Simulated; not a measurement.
# Ni2S2, LDA: a self-consistent calculation at fixed positions

Program: an electronic-structure code (development build), plane waves with its own PAW datasets. The cell is a known structure type with other elements put in, then strained and with its atoms displaced. It was generated, and needn't be a real material.

## Input

Lengths are in Å, energies in eV and positions fractional. Keys for the starting density, mixing and convergence are left out.

```yaml
crystal:
  lattice:
    - [1.725231, 3.0119, 0.003805]
    - [-1.731693, 3.015631, -0.012625]
    - [0.024047, -0.007453, 5.103427]
  atoms:
    - { symbol: Ni, position: [0.998124, 0.011788, 0.994012] }
    - { symbol: Ni, position: [0.040378, 0.004217, 0.513801] }
    - { symbol: S, position: [0.337438, 0.347604, 0.249233] }
    - { symbol: S, position: [0.671834, 0.652868, 0.754414] }
kpoints:
  mp_grid: { grid: [6, 6, 4], shift: [0.5, 0.0, 0.5] }
magnetization:
  spin_polarized: true
  magnetic_field: -15.01
scf:
  occupations: { method: gaussian, width: 0.0193 }
hamiltonian:
  pseudopotentials: { kind: paw }
  xc: lda
basis:
  ecutwfc: 420
```

## Result

- Free energy: -13287.2477 eV per cell, -3321.8119 eV per atom (its zero depends on the PAW datasets)
- Energy extrapolated to zero smearing: -13287.2474 eV per cell
- Valence electrons: 48
- k-points at the start of the run: 72
- Spin: collinear, with every site's spin moment under 0.01 μB

Electrons near each atom are the smooth valence density's integral over a sphere (radii in Å: Ni 1.38, S 1.32). The spheres may overlap, only waves up to 11 Å⁻¹ are summed, and the values aren't ionic charges.

| Atom | Electrons |
|---|---|
| Ni 1 | 17.96 |
| Ni 2 | 17.94 |
| S 3 | 5.42 |
| S 4 | 5.50 |

Long-wave Fourier components of the smooth valence density, as its integral over the cell times exp(-iG·r), in electrons:

| h k l | d, Å | Re | Im |
|---|---|---|---|
| 0 0 1 | 5.103 | 0.19 | 2.00 |
| 1 1 0 | 3.014 | 24.5 | -4.56 |
| 0 1 0 | 3.001 | 24.2 | -1.37 |
| 1 0 0 | 2.996 | 24.2 | -3.18 |
| 1 1 -1 | 2.598 | -3.33 | 1.23 |
| 0 1 -1 | 2.598 | 3.05 | -2.15 |
| 1 1 1 | 2.592 | 4.28 | 4.09 |
| 1 0 1 | 2.591 | -2.62 | 4.99 |
| 0 1 1 | 2.576 | -3.04 | 1.01 |
| 1 0 -1 | 2.576 | 3.39 | 1.71 |
| 0 0 2 | 2.552 | 21.1 | -1.14 |
| 0 1 -2 | 1.953 | 21.2 | -0.01 |
| 1 1 -2 | 1.950 | 20.9 | -2.52 |
| 1 0 2 | 1.949 | 20.2 | -3.41 |

This state isn't known to be the ground state.
